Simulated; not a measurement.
# Sn2I8, PBEsol: a self-consistent calculation at fixed positions

Program: an electronic-structure code (development build), plane waves with its own PAW datasets. The cell is a slab in vacuum. It was generated, and needn't be a real material.

## Input

Lengths are in Å, energies in eV and positions fractional. Keys for the starting density, mixing and convergence are left out.

```yaml
crystal:
  lattice:
    - [5.893427, 0.0, 0.0]
    - [-0.036607, -5.859403, 0.0]
    - [0.0, 0.0, 19.469387]
  atoms:
    - { symbol: Sn, position: [0.016147, 0.966186, 0.159986] }
    - { symbol: Sn, position: [0.016997, 0.989708, 0.469495] }
    - { symbol: I, position: [0.21131, 0.252573, 0.254449] }
    - { symbol: I, position: [0.292905, 0.212774, 0.520133] }
    - { symbol: I, position: [0.754557, 0.221167, 0.065886] }
    - { symbol: I, position: [0.75889, 0.202118, 0.395511] }
    - { symbol: I, position: [0.234015, 0.743195, 0.065356] }
    - { symbol: I, position: [0.294296, 0.74547, 0.396481] }
    - { symbol: I, position: [0.71647, 0.761048, 0.221381] }
    - { symbol: I, position: [0.750118, 0.709305, 0.528177] }
kpoints:
  mp_grid: { grid: [3, 3, 1], shift: [0.0, 0.0, 0.0] }
magnetization:
  spin_polarized: false
scf:
  occupations: { method: gaussian, width: 0.1302 }
  lower_state_search: "off"
hamiltonian:
  pseudopotentials: { kind: paw }
  xc: pbesol
basis:
  ecutwfc: 420
```

## Result

- Free energy: -71357.7142 eV per cell, -7135.7714 eV per atom (its zero depends on the PAW datasets)
- Energy extrapolated to zero smearing: -71357.7142 eV per cell
- Valence electrons: 164
- k-points at the start of the run: 5
- Spin: not polarised

Electrons near each atom are the smooth valence density's integral over a sphere (radii in Å: Sn 1.40, I 1.40). The spheres may overlap, only waves up to 11 Å⁻¹ are summed, and the values aren't ionic charges.

| Atom | Electrons |
|---|---|
| Sn 1 | 12.36 |
| Sn 2 | 12.81 |
| I 3 | 15.06 |
| I 4 | 15.31 |
| I 5 | 15.06 |
| I 6 | 15.21 |
| I 7 | 15.09 |
| I 8 | 15.15 |
| I 9 | 15.18 |
| I 10 | 15.16 |

Long-wave Fourier components of the smooth valence density, as its integral over the cell times exp(-iG·r), in electrons:

| h k l | d, Å | Re | Im |
|---|---|---|---|
| 0 0 1 | 19.469 | -32.5 | -76.2 |
| 0 0 2 | 9.735 | 36.3 | -13.8 |
| 0 0 3 | 6.490 | -34.1 | -23.3 |
| 1 0 0 | 5.893 | 18.7 | -1.08 |
| 0 1 0 | 5.859 | 29.5 | 3.96 |
| 1 0 1 | 5.641 | 0.58 | -8.82 |
| 1 0 -1 | 5.641 | 3.82 | 14.6 |
| 0 1 1 | 5.611 | -4.49 | -12.6 |
| 0 1 -1 | 5.611 | -7.56 | 19.0 |
| 1 0 2 | 5.041 | 7.84 | -7.65 |
| 1 0 -2 | 5.041 | -4.25 | 8.01 |
| 0 1 2 | 5.020 | 15.2 | -2.60 |
| 0 1 -2 | 5.020 | -1.16 | 3.98 |
| 0 0 4 | 4.867 | 21.2 | -5.47 |

This state isn't known to be the ground state.
